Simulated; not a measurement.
# Sc4Rh4, a composed functional: a self-consistent calculation at fixed positions

Program: an electronic-structure code (development build), plane waves with its own PAW datasets. The cell is disordered. It was generated, and needn't be a real material.

## Input

Lengths are in Å, energies in eV and positions fractional. Keys for the starting density, mixing and convergence are left out.

```yaml
crystal:
  lattice:
    - [4.859408, -0.84331, 0.385762]
    - [-0.762073, 4.588629, -0.261216]
    - [0.177977, 0.038121, 6.213955]
  atoms:
    - { symbol: Sc, position: [0.617668, 0.082663, 0.187798] }
    - { symbol: Sc, position: [0.579123, 0.585978, 0.413409] }
    - { symbol: Sc, position: [0.467131, 0.236086, 0.77377] }
    - { symbol: Sc, position: [0.98999, 0.37917, 0.542916] }
    - { symbol: Rh, position: [0.233755, 0.461446, 0.099331] }
    - { symbol: Rh, position: [0.687681, 0.817014, 0.823062] }
    - { symbol: Rh, position: [0.086158, 0.912554, 0.533873] }
    - { symbol: Rh, position: [0.058086, 0.892075, 0.145822] }
kpoints:
  mp_grid: { grid: [4, 4, 3], shift: [0.5, 0.5, 0.5] }
magnetization:
  spin_polarized: false
scf:
  occupations: { method: cold, width: 0.2698 }
  lower_state_search: "off"
hamiltonian:
  pseudopotentials: { kind: paw }
  xc: { exchange: r2scan, correlation: pbe }
basis:
  ecutwfc: 500
```

## Result

- Free energy: -34220.5256 eV per cell, -4277.5657 eV per atom (its zero depends on the PAW datasets)
- Energy extrapolated to zero smearing: -34220.5400 eV per cell
- Valence electrons: 112
- k-points at the start of the run: 24
- Spin: not polarised

Electrons near each atom are the smooth valence density's integral over a sphere (radii in Å: Sc 1.40, Rh 1.40). The spheres may overlap, only waves up to 11 Å⁻¹ are summed, and the values aren't ionic charges.

| Atom | Electrons |
|---|---|
| Sc 1 | 9.84 |
| Sc 2 | 9.96 |
| Sc 3 | 9.95 |
| Sc 4 | 10.06 |
| Rh 5 | 16.49 |
| Rh 6 | 16.50 |
| Rh 7 | 16.76 |
| Rh 8 | 16.57 |

Long-wave Fourier components of the smooth valence density, as the integral over the cell of the density times exp(-iG·r), in electrons:

| h k l | d, Å | Re | Im |
|---|---|---|---|
| 0 0 1 | 6.181 | 1.28 | -5.84 |
| 1 0 0 | 4.645 | 7.50 | -4.63 |
| 0 1 0 | 4.392 | 9.41 | 11.2 |
| 1 -1 0 | 3.896 | 18.3 | -1.13 |
| 1 0 1 | 3.889 | -21.7 | -12.4 |
| 0 1 -1 | 3.616 | 1.05 | -2.57 |
| 1 0 -1 | 3.559 | 2.74 | 5.43 |
| 0 1 1 | 3.545 | 1.03 | 3.01 |
| 1 -1 1 | 3.449 | 0.53 | 17.4 |
| 1 -1 -1 | 3.162 | -0.38 | 7.27 |
| 0 0 2 | 3.090 | 1.80 | -17.1 |
| 1 1 0 | 2.768 | 1.56 | 14.7 |
| 1 0 2 | 2.690 | -2.03 | -34.1 |
| 1 1 1 | 2.567 | -4.74 | 5.57 |

This state isn't known to be the ground state.
